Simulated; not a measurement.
# Er4Co4, PBE: a self-consistent calculation at fixed positions

Program: an electronic-structure code (development build), plane waves with its own PAW datasets. The cell is a known structure type with other elements put in, at an estimated volume. It was generated, and needn't be a real material.

## Input

Lengths are in Å, energies in eV and positions fractional. Keys for the starting density, mixing and convergence are left out.

```yaml
crystal:
  lattice:
    - [4.1154735, 0.0, 0.0]
    - [-0.00623175, 7.14255765, 0.0]
    - [0.0, 0.0, 5.50297053]
  atoms:
    - { symbol: Er, position: [0.249, 0.181, 0.132], spin: 3.0 }
    - { symbol: Er, position: [0.751, 0.319, 0.632], spin: 3.0 }
    - { symbol: Er, position: [0.751, 0.819, 0.868], spin: 3.0 }
    - { symbol: Er, position: [0.249, 0.681, 0.368], spin: 3.0 }
    - { symbol: Co, position: [0.245, 0.037, 0.622], spin: 3.0 }
    - { symbol: Co, position: [0.755, 0.463, 0.122], spin: 3.0 }
    - { symbol: Co, position: [0.755, 0.963, 0.378], spin: 3.0 }
    - { symbol: Co, position: [0.245, 0.537, 0.878], spin: 3.0 }
kpoints:
  mp_grid: { grid: [5, 3, 3], shift: [0.0, 0.5, 0.0] }
magnetization:
  spin_polarized: true
scf:
  occupations: { method: fermi_dirac, width: 0.012 }
hamiltonian:
  pseudopotentials: { kind: paw }
  xc: pbe
basis:
  ecutwfc: 420
```

## Result

- Free energy: -68853.7646 eV per cell, -8606.7206 eV per atom (its zero depends on the PAW datasets)
- Energy extrapolated to zero smearing: -68853.7615 eV per cell
- Valence electrons: 156
- k-points at the start of the run: 23 (the crystal's symmetry wasn't imposed)
- Spin: collinear
- Total spin moment of the cell: about 13.6 μB

Electrons near each atom are the smooth valence density's integral over a sphere (radii in Å: Er 1.40, Co 1.39). The spheres may overlap, only waves up to 11 Å⁻¹ are summed, and the values aren't ionic charges. The spin moments are the program's own, from other spheres that don't overlap.

| Atom | Electrons | Spin moment, μB |
|---|---|---|
| Er 1 | 19.93 | 2.58 |
| Er 2 | 19.93 | 2.58 |
| Er 3 | 19.93 | 2.58 |
| Er 4 | 19.93 | 2.58 |
| Co 5 | 16.61 | 0.94 |
| Co 6 | 16.60 | 0.95 |
| Co 7 | 16.61 | 0.94 |
| Co 8 | 16.60 | 0.95 |

Long-wave Fourier components of the smooth valence density, as its integral over the cell times exp(-iG·r), in electrons:

| h k l | d, Å | Re | Im |
|---|---|---|---|
| 0 1 1 | 4.359 | -21.2 | 0.00 |
| 0 1 -1 | 4.359 | -21.2 | 0.00 |
| 1 0 0 | 4.115 | 2.26 | 0.00 |
| 0 2 0 | 3.571 | 7.41 | 0.00 |
| 1 0 1 | 3.296 | -8.50 | 0.00 |
| 1 0 -1 | 3.296 | 8.51 | 0.00 |
| 0 2 1 | 2.996 | -16.8 | 0.00 |
| 0 2 -1 | 2.996 | 16.8 | 0.00 |
| 1 -1 1 | 2.993 | 26.0 | 0.00 |
| 1 -1 -1 | 2.993 | 26.0 | 0.00 |
| 1 1 1 | 2.992 | -28.0 | 0.00 |
| 1 1 -1 | 2.992 | -28.0 | 0.00 |
| 0 0 2 | 2.752 | -3.05 | 0.00 |
| 1 -2 0 | 2.699 | 63.4 | 0.00 |

This state isn't known to be the ground state. An open f shell has many self-consistent states, and a run often ends in a higher one.
